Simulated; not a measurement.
# CdHgO2Hf5, a composed functional: a self-consistent calculation at fixed positions

Program: an electronic-structure code (development build), plane waves with its own PAW datasets. The cell is a stack of two films. It was generated, and needn't be a real material.

## Input

Lengths are in Å, energies in eV and positions fractional. Keys for the starting density, mixing and convergence are left out.

```yaml
crystal:
  lattice:
    - [3.363812, 0.011277, 0.009276]
    - [1.681468, 2.916263, -0.013463]
    - [0.053063, -0.11914, 18.919677]
  atoms:
    - { symbol: Cd, position: [0.302004, 0.890744, 0.121445] }
    - { symbol: Hg, position: [0.782723, 0.340549, 0.285939] }
    - { symbol: O, position: [0.654296, 0.222375, 0.189664] }
    - { symbol: O, position: [0.971926, 0.604952, 0.044799] }
    - { symbol: Hf, position: [0.630616, 0.762037, 0.419121] }
    - { symbol: Hf, position: [0.002879, 0.034486, 0.534576] }
    - { symbol: Hf, position: [0.365458, 0.411066, 0.674845] }
    - { symbol: Hf, position: [0.703772, 0.774601, 0.786769] }
    - { symbol: Hf, position: [0.045179, 0.07262, 0.900104] }
kpoints:
  mp_grid: { grid: [6, 6, 1], shift: [0.5, 0.5, 0.0] }
magnetization:
  spin_polarized: false
scf:
  occupations: { method: fermi_dirac }
  lower_state_search: "off"
hamiltonian:
  pseudopotentials: { kind: paw }
  xc: { exchange: pbe, correlation: pbe }
basis:
  ecutwfc: 420
```

## Result

- Free energy: -101804.3849 eV per cell, -11311.5983 eV per atom (its zero depends on the PAW datasets)
- Energy extrapolated to zero smearing: -101804.2400 eV per cell
- Valence electrons: 182
- k-points at the start of the run: 18
- Spin: not polarised

Electrons near each atom are the smooth valence density's integral over a sphere (radii in Å: Cd 1.40, Hg 1.40, O 0.95, Hf 1.40). The spheres may overlap, only waves up to 11 Å⁻¹ are summed, and the values aren't ionic charges.

| Atom | Electrons |
|---|---|
| Cd 1 | 18.62 |
| Hg 2 | 18.78 |
| O 3 | 5.63 |
| O 4 | 5.39 |
| Hf 5 | 23.96 |
| Hf 6 | 23.97 |
| Hf 7 | 24.02 |
| Hf 8 | 24.23 |
| Hf 9 | 23.86 |

Long-wave Fourier components of the smooth valence density, as its integral over the cell times exp(-iG·r), in electrons:

| h k l | d, Å | Re | Im |
|---|---|---|---|
| 0 0 1 | 18.918 | -14.7 | 15.9 |
| 0 0 2 | 9.459 | -9.00 | 7.13 |
| 0 0 3 | 6.306 | -20.9 | -10.3 |
| 0 0 4 | 4.730 | -10.7 | 4.87 |
| 0 0 5 | 3.784 | -28.1 | -0.04 |
| 0 0 6 | 3.153 | -15.6 | 4.22 |
| 1 1 0 | 2.917 | 14.3 | -27.4 |
| 0 1 0 | 2.910 | 22.2 | 10.1 |
| 1 0 0 | 2.908 | 5.64 | 14.8 |
| 1 1 -1 | 2.883 | 22.8 | 1.94 |
| 0 1 -1 | 2.882 | 10.4 | -1.22 |
| 1 1 1 | 2.882 | -24.3 | -18.1 |
| 1 0 1 | 2.879 | 20.9 | -8.81 |
| 0 1 1 | 2.871 | 5.48 | 1.22 |

This state isn't known to be the ground state.
